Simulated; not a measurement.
# ReN2F6, PBEsol: a self-consistent calculation at fixed positions

Program: an electronic-structure code (development build), plane waves with its own PAW datasets. The cell is a known structure type with other elements put in, then strained and with its atoms displaced. It was generated, and needn't be a real material.

## Input

Lengths are in Å, energies in eV and positions fractional. Keys for the starting density, mixing and convergence are left out.

```yaml
crystal:
  lattice:
    - [3.214439, 5.461213, 0.091581]
    - [-3.151686, 5.424982, 0.072533]
    - [0.014821, 0.073722, 4.693864]
  atoms:
    - { symbol: Re, position: [0.999108, 0.011095, 0.993863] }
    - { symbol: "N", position: [0.676549, 0.673389, 0.714387] }
    - { symbol: "N", position: [0.331094, 0.341469, 0.306598] }
    - { symbol: F, position: [0.295381, 0.850995, 0.232551] }
    - { symbol: F, position: [0.852796, 0.301196, 0.222794] }
    - { symbol: F, position: [0.831884, 0.848935, 0.236104] }
    - { symbol: F, position: [0.169352, 0.157762, 0.77409] }
    - { symbol: F, position: [0.161609, 0.700152, 0.752376] }
    - { symbol: F, position: [0.680731, 0.170631, 0.779538] }
kpoints:
  mp_grid: { grid: [3, 4, 4], shift: [0.5, 0.0, 0.0] }
magnetization:
  spin_polarized: false
scf:
  occupations: { method: fermi_dirac }
  lower_state_search: "off"
hamiltonian:
  pseudopotentials: { kind: paw }
  xc: pbesol
basis:
  ecutwfc: 420
```

## Result

- Free energy: -16276.8027 eV per cell, -1808.5336 eV per atom (its zero depends on the PAW datasets)
- Energy extrapolated to zero smearing: -16276.3766 eV per cell
- Valence electrons: 67
- k-points at the start of the run: 26
- Spin: not polarised

Electrons near each atom are the smooth valence density's integral over a sphere (radii in Å: Re 1.40, N 1.02, F 0.96). The spheres may overlap, only waves up to 11 Å⁻¹ are summed, and the values aren't ionic charges.

| Atom | Electrons |
|---|---|
| Re 1 | 13.51 |
| N 2 | 3.93 |
| N 3 | 3.93 |
| F 4 | 6.58 |
| F 5 | 6.61 |
| F 6 | 6.55 |
| F 7 | 6.58 |
| F 8 | 6.56 |
| F 9 | 6.56 |

Long-wave Fourier components of the smooth valence density, as its integral over the cell times exp(-iG·r), in electrons:

| h k l | d, Å | Re | Im |
|---|---|---|---|
| 1 0 0 | 5.522 | 16.9 | -0.54 |
| 0 1 0 | 5.468 | 17.7 | -1.18 |
| 1 1 0 | 5.441 | 17.1 | -0.57 |
| 0 0 1 | 4.692 | 13.1 | 0.55 |
| 1 0 1 | 3.613 | 13.8 | 0.37 |
| 1 1 1 | 3.609 | 8.95 | -1.69 |
| 0 1 1 | 3.579 | 14.0 | -2.29 |
| 0 1 -1 | 3.543 | 8.92 | -1.54 |
| 1 0 -1 | 3.540 | 7.77 | 1.97 |
| 1 1 -1 | 3.501 | 13.4 | -1.79 |
| 1 -1 0 | 3.183 | 4.36 | -0.15 |
| 2 1 0 | 3.167 | 3.95 | -2.70 |
| 1 2 0 | 3.136 | 4.12 | -1.46 |
| 2 0 0 | 2.761 | -12.6 | -0.57 |

This state isn't known to be the ground state.
